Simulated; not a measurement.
# MgZnAg2, r2SCAN: a self-consistent calculation at fixed positions

Program: an electronic-structure code (development build), plane waves with its own PAW datasets. The cell is a known structure type with other elements put in, at an estimated volume, with no exact symmetry. It was generated, and needn't be a real material.

## Input

Lengths are in Å, energies in eV and positions fractional. Keys for the starting density, mixing and convergence are left out.

```yaml
crystal:
  lattice:
    - [-0.01066895, 3.26990613, 3.23860206]
    - [3.32011956, -0.04423291, 3.27216602]
    - [3.27802907, 3.26137961, -0.00214242]
  atoms:
    - { symbol: Mg, position: [0.035398, 0.953389, 0.945563] }
    - { symbol: Zn, position: [0.593362, 0.475989, 0.449655] }
    - { symbol: Ag, position: [0.223488, 0.22796, 0.267947] }
    - { symbol: Ag, position: [0.752798, 0.825256, 0.706351] }
kpoints:
  mp_grid: { grid: [5, 5, 5], shift: [0.5, 0.5, 0.0] }
magnetization:
  spin_polarized: false
scf:
  occupations: { method: fermi_dirac, width: 0.0115 }
  lower_state_search: "off"
hamiltonian:
  pseudopotentials: { kind: paw }
  xc: r2scan
basis:
  ecutwfc: 500
```

## Result

- Free energy: -20459.7072 eV per cell, -5114.9268 eV per atom (its zero depends on the PAW datasets)
- Energy extrapolated to zero smearing: -20459.7069 eV per cell
- Valence electrons: 60
- k-points at the start of the run: 63
- Spin: not polarised

Electrons near each atom are the smooth valence density's integral over a sphere (radii in Å: Mg 1.40, Zn 1.40, Ag 1.40). The spheres may overlap, only waves up to 11 Å⁻¹ are summed, and the values aren't ionic charges.

| Atom | Electrons |
|---|---|
| Mg 1 | 9.07 |
| Zn 2 | 11.28 |
| Ag 3 | 18.18 |
| Ag 4 | 18.17 |

Long-wave Fourier components of the smooth valence density, as its integral over the cell times exp(-iG·r), in electrons:

| h k l | d, Å | Re | Im |
|---|---|---|---|
| 0 1 0 | 3.837 | 6.82 | -0.63 |
| 1 0 0 | 3.784 | 2.42 | 3.71 |
| 0 0 1 | 3.772 | -7.22 | -0.76 |
| 1 1 1 | 3.768 | -8.16 | 4.34 |
| 0 1 1 | 3.304 | -12.9 | 10.8 |
| 1 0 1 | 3.287 | -10.6 | -5.64 |
| 1 1 0 | 3.256 | -9.22 | -0.93 |
| 1 -1 0 | 2.349 | 30.0 | -3.19 |
| 1 2 1 | 2.330 | 29.1 | 1.16 |
| 0 1 -1 | 2.326 | 30.3 | -5.79 |
| 1 1 2 | 2.312 | 31.4 | 7.00 |
| 1 0 -1 | 2.308 | 28.7 | -9.01 |
| 2 1 1 | 2.301 | 30.3 | -2.25 |
| 0 2 1 | 2.005 | -8.31 | 2.64 |

This state isn't known to be the ground state.
